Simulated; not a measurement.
# Ga2Bi2, PBE: a self-consistent calculation at fixed positions

Program: an electronic-structure code (development build), plane waves with its own PAW datasets. The cell is a known structure type with other elements put in, at an estimated volume. It was generated, and needn't be a real material.

## Input

Lengths are in Å, energies in eV and positions fractional. Keys for the starting density, mixing and convergence are left out.

```yaml
crystal:
  lattice:
    - [4.179982, 0.0, 0.0]
    - [-2.089991, 3.619973, 0.0]
    - [0.0, 0.0, 5.781934]
  atoms:
    - { symbol: Ga, position: [0.0, 0.0, 0.0] }
    - { symbol: Ga, position: [0.0, 0.0, 0.5] }
    - { symbol: Bi, position: [0.33333, 0.66667, 0.25] }
    - { symbol: Bi, position: [0.66666, 0.33333, 0.75] }
kpoints:
  mp_grid: { grid: [5, 5, 3], shift: [0.0, 0.0, 0.5] }
magnetization:
  spin_polarized: false
scf:
  occupations: { method: fermi_dirac }
  lower_state_search: "off"
hamiltonian:
  pseudopotentials: { kind: paw }
  xc: pbe
basis:
  ecutwfc: 420
```

## Result

- Free energy: -32357.2944 eV per cell, -8089.3236 eV per atom (its zero depends on the PAW datasets)
- Energy extrapolated to zero smearing: -32357.2404 eV per cell
- Valence electrons: 56
- k-points at the start of the run: 10
- Spin: not polarised

Electrons near each atom are the smooth valence density's integral over a sphere (radii in Å: Ga 1.40, Bi 1.40). The spheres may overlap, only waves up to 11 Å⁻¹ are summed, and the values aren't ionic charges.

| Atom | Electrons |
|---|---|
| Ga 1 | 12.15 |
| Ga 2 | 12.15 |
| Bi 3 | 12.99 |
| Bi 4 | 12.99 |

Long-wave Fourier components of the smooth valence density, as its integral over the cell times exp(-iG·r), in electrons:

| h k l | d, Å | Re | Im |
|---|---|---|---|
| 0 1 0 | 3.620 | 10.5 | 0.00 |
| 1 0 0 | 3.620 | 10.5 | 0.00 |
| 1 -1 0 | 3.620 | 10.5 | 0.00 |
| 0 1 1 | 3.068 | 14.0 | 0.00 |
| 0 1 -1 | 3.068 | -14.0 | 0.00 |
| 1 0 1 | 3.068 | -14.0 | 0.00 |
| 1 0 -1 | 3.068 | 14.0 | 0.00 |
| 1 -1 1 | 3.068 | 14.0 | 0.00 |
| 1 -1 -1 | 3.068 | -14.0 | 0.00 |
| 0 0 2 | 2.891 | 2.72 | 0.00 |
| 0 1 2 | 2.259 | 20.5 | 0.00 |
| 0 1 -2 | 2.259 | 20.5 | 0.00 |
| 1 0 2 | 2.259 | 20.5 | 0.00 |
| 1 0 -2 | 2.259 | 20.5 | 0.00 |

This state isn't known to be the ground state.
